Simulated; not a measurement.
# Ho2Cl2O4H4, PBE +U: a self-consistent calculation at fixed positions

Program: an electronic-structure code (development build), plane waves with its own PAW datasets. The cell is a slab in vacuum. It was generated, and needn't be a real material.

## Input

Lengths are in Å, energies in eV and positions fractional. Keys for the starting density, mixing and convergence are left out.

```yaml
crystal:
  lattice:
    - [7.601311, 0.0, 0.0]
    - [1.580943, -6.000763, 0.0]
    - [0.0, 0.0, 15.527525]
  atoms:
    - { symbol: Ho, position: [0.07744, 0.225988, 0.160341], spin: 4.0 }
    - { symbol: Ho, position: [0.123049, 0.716335, 0.010286], spin: -4.0 }
    - { symbol: Cl, position: [0.716404, 0.176067, 0.12531] }
    - { symbol: Cl, position: [0.510038, 0.735228, 0.045474] }
    - { symbol: O, position: [0.10379, 0.104943, 0.018711] }
    - { symbol: O, position: [0.102269, 0.847723, 0.151586] }
    - { symbol: H, position: [0.46922, 0.04657, 0.197685] }
    - { symbol: H, position: [0.990681, 0.810525, 0.181321] }
    - { symbol: O, position: [0.918055, 0.522202, 0.067149] }
    - { symbol: O, position: [0.301285, 0.39569, 0.097725] }
    - { symbol: H, position: [0.821525, 0.617873, 0.09477] }
    - { symbol: H, position: [0.389188, 0.315933, 0.07865] }
kpoints:
  mp_grid: { grid: [3, 3, 1], shift: [0.5, 0.0, 0.0] }
magnetization:
  spin_polarized: true
scf:
  occupations: { method: fermi_dirac, width: 0.0284 }
hamiltonian:
  pseudopotentials: { kind: paw }
  xc: pbe
  hubbard:
    sites: [{ species: Ho, l: f, u_eff: 4.12 }]
    projectors: all-electron-ortho-atomic
basis:
  ecutwfc: 420
```

## Result

- Free energy: -27131.5314 eV per cell, -2260.9610 eV per atom (its zero depends on the PAW datasets)
- Energy extrapolated to zero smearing: -27131.5309 eV per cell
- Valence electrons: 84
- k-points at the start of the run: 5
- Spin: collinear
- Total spin moment of the cell: about 0.0 μB

Electrons near each atom are the smooth valence density's integral over a sphere (radii in Å: Ho 1.40, Cl 1.28, O 0.95, H 0.66). The spheres may overlap, only waves up to 11 Å⁻¹ are summed, and the values aren't ionic charges. The spin moments are the program's own, from other spheres that don't overlap.

| Atom | Electrons | Spin moment, μB |
|---|---|---|
| Ho 1 | 18.65 | 3.93 |
| Ho 2 | 18.59 | -3.89 |
| Cl 3 | 6.11 | -0.03 |
| Cl 4 | 6.09 | -0.12 |
| O 5 | 5.41 | -0.61 |
| O 6 | 5.75 | 0.00 |
| H 7 | 0.45 | 0.63 |
| H 8 | 0.88 | 0.00 |
| O 9 | 5.84 | 0.00 |
| O 10 | 5.97 | -0.01 |
| H 11 | 1.18 | 0.00 |
| H 12 | 1.69 | 0.00 |

Long-wave Fourier components of the smooth valence density, as its integral over the cell times exp(-iG·r), in electrons:

| h k l | d, Å | Re | Im |
|---|---|---|---|
| 0 0 1 | 15.527 | 65.0 | -39.7 |
| 0 0 2 | 7.764 | 25.5 | -49.5 |
| 1 0 0 | 7.351 | 34.2 | -24.8 |
| 1 0 1 | 6.644 | 16.1 | -37.0 |
| 1 0 -1 | 6.644 | 34.1 | -3.07 |
| 0 1 0 | 6.001 | -1.05 | -0.91 |
| 0 1 1 | 5.597 | -17.2 | 4.25 |
| 0 1 -1 | 5.597 | 9.65 | 9.31 |
| 1 1 0 | 5.366 | 6.60 | -3.25 |
| 1 0 2 | 5.338 | -3.52 | -29.0 |
| 1 0 -2 | 5.338 | 16.7 | 8.25 |
| 0 0 3 | 5.176 | -2.01 | -29.0 |
| 1 1 1 | 5.072 | -1.00 | 1.93 |
| 1 1 -1 | 5.072 | 14.4 | 0.96 |

This state isn't known to be the ground state. An open f shell has many self-consistent states, and a run often ends in a higher one.
